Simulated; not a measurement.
# Cu3VSe4, PBEsol: a self-consistent calculation at fixed positions

Program: an electronic-structure code (development build), plane waves with its own PAW datasets. The cell is strained, with displaced atoms. It was generated, and needn't be a real material.

## Input

Lengths are in Å, energies in eV and positions fractional. Keys for the starting density, mixing and convergence are left out.

```yaml
crystal:
  lattice:
    - [5.665611, 0.146005, 0.030408]
    - [0.146005, 5.621773, -0.007195]
    - [0.030408, -0.007195, 5.497419]
  atoms:
    - { symbol: Cu, position: [0.000668, 0.486512, 0.497113] }
    - { symbol: Cu, position: [0.499592, 0.009784, 0.491685] }
    - { symbol: Cu, position: [0.509125, 0.49868, 0.98082] }
    - { symbol: V, position: [0.499171, 0.500089, 0.482258] }
    - { symbol: Se, position: [0.25185, 0.2525, 0.265459] }
    - { symbol: Se, position: [0.255994, 0.740878, 0.742586] }
    - { symbol: Se, position: [0.743276, 0.754579, 0.264745] }
    - { symbol: Se, position: [0.749782, 0.252055, 0.755356] }
kpoints:
  mp_grid: { grid: [3, 3, 4], shift: [0.0, 0.5, 0.5] }
magnetization:
  spin_polarized: false
scf:
  occupations: { method: fermi_dirac, width: 0.0307 }
  lower_state_search: "off"
hamiltonian:
  pseudopotentials: { kind: paw }
  xc: pbesol
basis:
  ecutwfc: 420
```

## Result

- Free energy: -44351.6516 eV per cell, -5543.9565 eV per atom (its zero depends on the PAW datasets)
- Energy extrapolated to zero smearing: -44351.6516 eV per cell
- Valence electrons: 134
- k-points at the start of the run: 18
- Spin: not polarised

Electrons near each atom are the smooth valence density's integral over a sphere (radii in Å: Cu 1.40, V 1.40, Se 1.40). The spheres may overlap, only waves up to 11 Å⁻¹ are summed, and the values aren't ionic charges.

| Atom | Electrons |
|---|---|
| Cu 1 | 18.73 |
| Cu 2 | 18.79 |
| Cu 3 | 18.75 |
| V 4 | 12.41 |
| Se 5 | 15.21 |
| Se 6 | 15.12 |
| Se 7 | 15.15 |
| Se 8 | 15.13 |

Long-wave Fourier components of the smooth valence density, as its integral over the cell times exp(-iG·r), in electrons:

| h k l | d, Å | Re | Im |
|---|---|---|---|
| 1 0 0 | 5.660 | -29.9 | 0.82 |
| 0 1 0 | 5.616 | -29.4 | -2.71 |
| 0 0 1 | 5.497 | -31.3 | -0.25 |
| 1 1 0 | 4.094 | -6.25 | -0.82 |
| 1 0 1 | 3.965 | -6.30 | 2.04 |
| 0 1 -1 | 3.934 | -6.21 | 3.71 |
| 0 1 1 | 3.923 | -6.27 | -1.18 |
| 1 0 -1 | 3.922 | -6.01 | 2.26 |
| 1 -1 0 | 3.887 | -6.22 | 1.35 |
| 1 1 1 | 3.292 | 38.5 | 47.2 |
| 1 1 -1 | 3.274 | 38.1 | -48.1 |
| 1 -1 1 | 3.188 | 34.0 | -44.5 |
| 1 -1 -1 | 3.159 | 33.8 | 41.2 |
| 2 0 0 | 2.830 | 8.54 | -1.46 |

This state isn't known to be the ground state.
